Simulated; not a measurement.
# F6NiCs2, PBEsol with spin-orbit coupling: a self-consistent calculation at fixed positions

Program: an electronic-structure code (development build), plane waves with its own PAW datasets. The cell is a known structure type with other elements put in, at an estimated volume. It was generated, and needn't be a real material.

## Input

Lengths are in Å, energies in eV and positions fractional. Keys for the starting density, mixing and convergence are left out.

```yaml
crystal:
  lattice:
    - [0.0, 4.227035, 4.227035]
    - [4.227035, 0.0, 4.227035]
    - [4.227035, 4.227035, 0.0]
  atoms:
    - { symbol: F, position: [0.798, 0.202, 0.202] }
    - { symbol: F, position: [0.202, 0.798, 0.202] }
    - { symbol: F, position: [0.202, 0.798, 0.798] }
    - { symbol: F, position: [0.798, 0.202, 0.798] }
    - { symbol: F, position: [0.202, 0.202, 0.798] }
    - { symbol: F, position: [0.798, 0.798, 0.202] }
    - { symbol: Ni, position: [0.0, 0.0, 0.0] }
    - { symbol: Cs, position: [0.25, 0.25, 0.25] }
    - { symbol: Cs, position: [0.75, 0.75, 0.75] }
kpoints:
  mp_grid: { grid: [4, 4, 4], shift: [0.0, 0.0, 0.0] }
magnetization:
  noncollinear: true
  spin_orbit: true
scf:
  occupations: { method: fermi_dirac, width: 0.0448 }
hamiltonian:
  pseudopotentials: { kind: paw_fr }
  xc: pbesol
total_charge: 2
basis:
  ecutwfc: 420
```

## Result

- Free energy: -21795.6083 eV per cell, -2421.7343 eV per atom (its zero depends on the PAW datasets)
- Energy extrapolated to zero smearing: -21795.5701 eV per cell
- Valence electrons: 76
- k-points at the start of the run: 8
- Spin: spinor wavefunctions, with every site's spin moment under 0.01 μB

Electrons near each atom are the smooth valence density's integral over a sphere (radii in Å: F 0.96, Ni 1.38, Cs 1.40). The spheres may overlap, only waves up to 11 Å⁻¹ are summed, and the values aren't ionic charges.

| Atom | Electrons |
|---|---|
| F 1 | 6.61 |
| F 2 | 6.61 |
| F 3 | 6.61 |
| F 4 | 6.61 |
| F 5 | 6.61 |
| F 6 | 6.61 |
| Ni 7 | 21.13 |
| Cs 8 | 6.55 |
| Cs 9 | 6.55 |

Long-wave Fourier components of the smooth valence density, as its integral over the cell times exp(-iG·r), in electrons:

| h k l | d, Å | Re | Im |
|---|---|---|---|
| 0 0 1 | 4.881 | 26.8 | 0.00 |
| 0 1 0 | 4.881 | 26.8 | 0.00 |
| 1 0 0 | 4.881 | 26.8 | 0.00 |
| 1 1 1 | 4.881 | 26.8 | 0.00 |
| 0 1 1 | 4.227 | 19.5 | 0.00 |
| 1 0 1 | 4.227 | 19.5 | 0.00 |
| 1 1 0 | 4.227 | 19.5 | 0.00 |
| 0 1 -1 | 2.989 | 12.1 | 0.00 |
| 1 0 -1 | 2.989 | 12.1 | 0.00 |
| 1 1 2 | 2.989 | 12.1 | 0.00 |
| 1 2 1 | 2.989 | 12.1 | 0.00 |
| 1 -1 0 | 2.989 | 12.1 | 0.00 |
| 2 1 1 | 2.989 | 12.1 | 0.00 |
| 0 1 2 | 2.549 | 10.2 | 0.00 |

A later search on this cell and these settings reached a state 5.2 meV per atom lower, so the state above isn't the ground state.
